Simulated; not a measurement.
# Pr2I6, PBE +U: a self-consistent calculation at fixed positions

Program: an electronic-structure code (development build), plane waves with its own PAW datasets. The cell is a known structure type with other elements put in, at an estimated volume. It was generated, and needn't be a real material. It carries a charge of +2 e.

## Input

Lengths are in Å, energies in eV and positions fractional. Keys for the starting density, mixing and convergence are left out.

```yaml
crystal:
  lattice:
    - [4.42824988, 7.66994957, 0.0]
    - [-4.42824988, 7.66994957, 0.0]
    - [0.0, 0.0, 4.95236913]
  atoms:
    - { symbol: Pr, position: [0.6667, 0.6666, 0.25] }
    - { symbol: Pr, position: [0.3334, 0.3333, 0.75] }
    - { symbol: I, position: [0.2996, 0.0863, 0.25] }
    - { symbol: I, position: [0.9137, 0.3859, 0.75] }
    - { symbol: I, position: [0.6141, 0.2996, 0.25] }
    - { symbol: I, position: [0.7004, 0.9137, 0.75] }
    - { symbol: I, position: [0.0863, 0.6141, 0.25] }
    - { symbol: I, position: [0.3859, 0.7004, 0.75] }
kpoints:
  mp_grid: { grid: [3, 3, 4], shift: [0.0, 0.0, 0.0] }
magnetization:
  spin_polarized: true
scf:
  occupations: { method: fermi_dirac, width: 0.0757 }
hamiltonian:
  pseudopotentials: { kind: paw }
  xc: pbe
  hubbard:
    projectors: all-electron-ortho-atomic
    sites: [{ species: Pr, l: f, u_eff: 4.38 }]
total_charge: 2
basis:
  ecutwfc: 420
```

## Result

- Free energy: -58967.5792 eV per cell, -7370.9474 eV per atom (its zero depends on the PAW datasets)
- Energy extrapolated to zero smearing: -58967.4712 eV per cell
- Valence electrons: 126
- k-points at the start of the run: 15
- Spin: collinear
- Total spin moment of the cell: about 4.0 μB

Electrons near each atom are the smooth valence density's integral over a sphere (radii in Å: Pr 1.40, I 1.40). The spheres may overlap, only waves up to 11 Å⁻¹ are summed, and the values aren't ionic charges. The spin moments are the program's own, from other spheres that don't overlap.

| Atom | Electrons | Spin moment, μB |
|---|---|---|
| Pr 1 | 10.09 | 2.03 |
| Pr 2 | 10.09 | 2.03 |
| I 3 | 14.95 | -0.01 |
| I 4 | 14.95 | -0.01 |
| I 5 | 14.95 | -0.01 |
| I 6 | 14.95 | -0.01 |
| I 7 | 14.95 | -0.01 |
| I 8 | 14.95 | -0.01 |

Long-wave Fourier components of the smooth valence density, as the integral over the cell of the density times exp(-iG·r), in electrons:

| h k l | d, Å | Re | Im |
|---|---|---|---|
| 0 1 0 | 7.670 | -17.1 | 0.00 |
| 1 0 0 | 7.670 | -17.1 | 0.00 |
| 1 1 0 | 7.670 | -17.1 | 0.00 |
| 1 -1 0 | 4.428 | -13.5 | -0.01 |
| 1 2 0 | 4.428 | -13.5 | 0.01 |
| 2 1 0 | 4.428 | -13.5 | -0.01 |
| 0 1 1 | 4.160 | -7.06 | 0.00 |
| 0 1 -1 | 4.160 | 7.06 | 0.00 |
| 1 0 1 | 4.160 | -7.06 | 0.00 |
| 1 0 -1 | 4.160 | 7.06 | 0.00 |
| 1 1 1 | 4.160 | 7.06 | 0.00 |
| 1 1 -1 | 4.160 | -7.06 | 0.00 |
| 0 2 0 | 3.835 | -12.1 | 0.00 |
| 2 0 0 | 3.835 | -12.1 | 0.00 |

This state isn't known to be the ground state. An open f shell has many self-consistent states, and a run often ends in a higher one.
